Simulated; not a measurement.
# W2Cu2O8, PBE +U: a self-consistent calculation at fixed positions

Program: an electronic-structure code (development build), plane waves with its own PAW datasets. The cell matches entry 4000809 of the Crystallography Open Database, at 0.974 times its volume per atom.

## Input

Lengths are in Å, energies in eV and positions fractional. Keys for the starting density, mixing and convergence are left out.

```yaml
crystal:
  lattice:
    - [4.66722566, 0.0, 0.0]
    - [0.72459967, 5.7438995, 0.0]
    - [-0.20865711, -0.12441309, 4.83560465]
  atoms:
    - { symbol: W, position: [0.02117, 0.17347, 0.25421], spin: 1.0 }
    - { symbol: W, position: [0.97883, 0.82653, 0.74579], spin: 1.0 }
    - { symbol: Cu, position: [0.4953, 0.6601, 0.2453], spin: 1.0 }
    - { symbol: Cu, position: [0.5047, 0.3399, 0.7547], spin: 1.0 }
    - { symbol: O, position: [0.249, 0.3519, 0.4239] }
    - { symbol: O, position: [0.751, 0.6481, 0.5761] }
    - { symbol: O, position: [0.2162, 0.8811, 0.4276] }
    - { symbol: O, position: [0.7838, 0.1189, 0.5724] }
    - { symbol: O, position: [0.7362, 0.3801, 0.097] }
    - { symbol: O, position: [0.2638, 0.6199, 0.903] }
    - { symbol: O, position: [0.779, 0.9073, 0.0502] }
    - { symbol: O, position: [0.221, 0.0927, 0.9498] }
kpoints:
  mp_grid: { grid: [4, 3, 4], shift: [0.0, 0.0, 0.5] }
magnetization:
  spin_polarized: true
scf:
  occupations: { method: fermi_dirac }
hamiltonian:
  pseudopotentials: { kind: paw }
  xc: pbe
  hubbard:
    projectors: all-electron-ortho-atomic
    sites: [{ species: Cu, l: d, u_eff: 2.88 }]
basis:
  ecutwfc: 420
```

## Result

- Free energy: -38557.3643 eV per cell, -3213.1137 eV per atom (its zero depends on the PAW datasets)
- Energy extrapolated to zero smearing: -38557.3635 eV per cell
- Valence electrons: 114
- k-points at the start of the run: 24 (the crystal's symmetry wasn't imposed)
- Spin: collinear
- Total spin moment of the cell: about 0.0 μB

Electrons near each atom are the smooth valence density's integral over a sphere (radii in Å: W 1.40, Cu 1.40, O 0.95). The spheres may overlap, only waves up to 11 Å⁻¹ are summed, and the values aren't ionic charges. The spin moments are the program's own, from other spheres that don't overlap.

| Atom | Electrons | Spin moment, μB |
|---|---|---|
| W 1 | 13.90 | 0.00 |
| W 2 | 13.90 | 0.00 |
| Cu 3 | 18.91 | 0.64 |
| Cu 4 | 18.91 | -0.64 |
| O 5 | 5.83 | -0.04 |
| O 6 | 5.83 | 0.04 |
| O 7 | 5.81 | 0.05 |
| O 8 | 5.81 | -0.05 |
| O 9 | 5.79 | -0.01 |
| O 10 | 5.79 | 0.01 |
| O 11 | 5.80 | 0.00 |
| O 12 | 5.80 | 0.00 |

Long-wave Fourier components of the smooth valence density, as its integral over the cell times exp(-iG·r), in electrons:

| h k l | d, Å | Re | Im |
|---|---|---|---|
| 0 1 0 | 5.742 | -5.44 | 0.00 |
| 0 0 1 | 4.836 | 0.30 | 0.00 |
| 1 0 0 | 4.627 | -9.88 | 0.00 |
| 1 1 0 | 3.843 | 27.4 | 0.00 |
| 0 1 -1 | 3.747 | -8.10 | 0.00 |
| 0 1 1 | 3.653 | 8.13 | 0.00 |
| 1 0 -1 | 3.411 | 1.03 | 0.00 |
| 1 -1 0 | 3.402 | 28.2 | 0.00 |
| 1 0 1 | 3.279 | -5.28 | 0.00 |
| 1 1 -1 | 3.085 | 40.9 | 0.00 |
| 1 1 1 | 2.938 | -35.1 | 0.00 |
| 0 2 0 | 2.871 | -17.7 | 0.00 |
| 1 -1 -1 | 2.801 | -32.6 | 0.00 |
| 1 -1 1 | 2.765 | 31.1 | 0.00 |

This state isn't known to be the ground state.
